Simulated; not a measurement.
# SLi2, LDA: a self-consistent calculation at fixed positions

Program: an electronic-structure code (development build), plane waves with its own PAW datasets. The cell is a crystal's, with a point defect. It was generated, and needn't be a real material.

## Input

Lengths are in Å, energies in eV and positions fractional. Keys for the starting density, mixing and convergence are left out.

```yaml
crystal:
  lattice:
    - [-0.115757, 2.858496, 2.918712]
    - [2.904377, -0.110001, 2.912956]
    - [2.901746, 2.85011, -0.107371]
  atoms:
    - { symbol: S, position: [0.265636, 0.218968, 0.229135] }
    - { symbol: Li, position: [0.776337, 0.784489, 0.75371] }
    - { symbol: Li, position: [0.983911, 0.030263, 0.044185] }
kpoints:
  mp_grid: { grid: [5, 5, 5], shift: [0.5, 0.5, 0.5] }
magnetization:
  spin_polarized: false
scf:
  occupations: { method: fermi_dirac }
  lower_state_search: "off"
hamiltonian:
  pseudopotentials: { kind: paw }
  xc: lda
basis:
  ecutwfc: 420
```

## Result

- Free energy: -1275.8818 eV per cell, -425.2939 eV per atom (its zero depends on the PAW datasets)
- Energy extrapolated to zero smearing: -1275.8818 eV per cell
- Valence electrons: 12
- k-points at the start of the run: 63
- Spin: not polarised

Electrons near each atom are the smooth valence density's integral over a sphere (radii in Å: S 1.32, Li 1.40). The spheres may overlap, only waves up to 11 Å⁻¹ are summed, and the values aren't ionic charges.

| Atom | Electrons |
|---|---|
| S 1 | 5.27 |
| Li 2 | 2.49 |
| Li 3 | 3.02 |

Long-wave Fourier components of the smooth valence density, as its integral over the cell times exp(-iG·r), in electrons:

| h k l | d, Å | Re | Im |
|---|---|---|---|
| 1 0 0 | 3.450 | 1.95 | -1.22 |
| 0 1 0 | 3.443 | 3.02 | -1.75 |
| 0 0 1 | 3.436 | 2.38 | -1.91 |
| 1 1 1 | 3.274 | 0.27 | 0.56 |
| 1 1 0 | 2.966 | -2.40 | 0.25 |
| 0 1 1 | 2.957 | -2.52 | -1.24 |
| 1 0 1 | 2.906 | -2.42 | -0.08 |
| 1 0 -1 | 2.137 | 3.96 | 0.13 |
| 1 -1 0 | 2.117 | 3.95 | 0.25 |
| 0 1 -1 | 2.114 | 4.05 | -0.10 |
| 1 2 1 | 2.054 | 3.25 | -1.34 |
| 2 1 1 | 2.040 | 3.47 | -1.09 |
| 1 1 2 | 2.031 | 3.29 | -1.24 |
| 1 1 -1 | 1.816 | 1.83 | 1.17 |

This state isn't known to be the ground state.
